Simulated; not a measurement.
# SnB2O6Mg, PBE: a self-consistent calculation at fixed positions

Program: an electronic-structure code (development build), plane waves with its own PAW datasets. The cell is strained, with displaced atoms. It was generated, and needn't be a real material.

## Input

Lengths are in Å, energies in eV and positions fractional. Keys for the starting density, mixing and convergence are left out.

```yaml
crystal:
  lattice:
    - [2.492677, 3.880834, 0.070375]
    - [-2.348735, 3.797729, 0.092211]
    - [-2.419802, 1.337452, 5.067617]
  atoms:
    - { symbol: Sn, position: [0.534311, 0.99791, 0.47701] }
    - { symbol: B, position: [0.238255, 0.483817, 0.786126] }
    - { symbol: B, position: [0.710267, 0.555282, 0.193129] }
    - { symbol: O, position: [0.473337, 0.275198, 0.716105] }
    - { symbol: O, position: [0.210901, 0.793162, 0.730703] }
    - { symbol: O, position: [0.945361, 0.535871, 0.718619] }
    - { symbol: O, position: [0.459285, 0.767232, 0.254281] }
    - { symbol: O, position: [0.78714, 0.190929, 0.286531] }
    - { symbol: O, position: [0.982158, 0.542422, 0.255712] }
    - { symbol: Mg, position: [0.973782, 0.003068, 0.976073] }
kpoints:
  mp_grid: { grid: [5, 5, 4], shift: [0.5, 0.5, 0.0] }
magnetization:
  spin_polarized: false
scf:
  occupations: { method: cold, width: 0.0498 }
  lower_state_search: "off"
hamiltonian:
  pseudopotentials: { kind: paw }
  xc: pbe
basis:
  ecutwfc: 420
```

## Result

- Free energy: -11666.1141 eV per cell, -1166.6114 eV per atom (its zero depends on the PAW datasets)
- Energy extrapolated to zero smearing: -11666.1141 eV per cell
- Valence electrons: 66
- k-points at the start of the run: 51
- Spin: not polarised

Electrons near each atom are the smooth valence density's integral over a sphere (radii in Å: Sn 1.40, B 1.15, O 0.95, Mg 1.40). The spheres may overlap, only waves up to 11 Å⁻¹ are summed, and the values aren't ionic charges.

| Atom | Electrons |
|---|---|
| Sn 1 | 12.74 |
| B 2 | 6.94 |
| B 3 | 6.35 |
| O 4 | 5.97 |
| O 5 | 6.04 |
| O 6 | 6.06 |
| O 7 | 5.97 |
| O 8 | 6.03 |
| O 9 | 6.00 |
| Mg 10 | 9.43 |

Long-wave Fourier components of the smooth valence density, as the integral over the cell of the density times exp(-iG·r), in electrons:

| h k l | d, Å | Re | Im |
|---|---|---|---|
| 0 0 1 | 5.026 | -5.82 | -0.31 |
| 1 0 0 | 4.025 | 0.39 | 3.48 |
| 0 1 1 | 3.920 | -0.42 | -1.04 |
| 1 1 0 | 3.681 | -1.16 | 3.81 |
| 1 0 -1 | 3.622 | 4.90 | -3.77 |
| 0 1 0 | 3.509 | 6.98 | 2.96 |
| 1 1 1 | 3.477 | 5.18 | -0.08 |
| 1 0 1 | 2.813 | 22.8 | 1.25 |
| 0 1 2 | 2.794 | 22.6 | 3.34 |
| 1 1 -1 | 2.635 | 21.0 | -2.86 |
| 0 0 2 | 2.513 | -11.6 | 1.83 |
| 1 0 -2 | 2.426 | 0.44 | 2.14 |
| 1 1 2 | 2.419 | -0.49 | 3.90 |
| 1 -1 -1 | 2.419 | 4.07 | -3.70 |

This state isn't known to be the ground state.
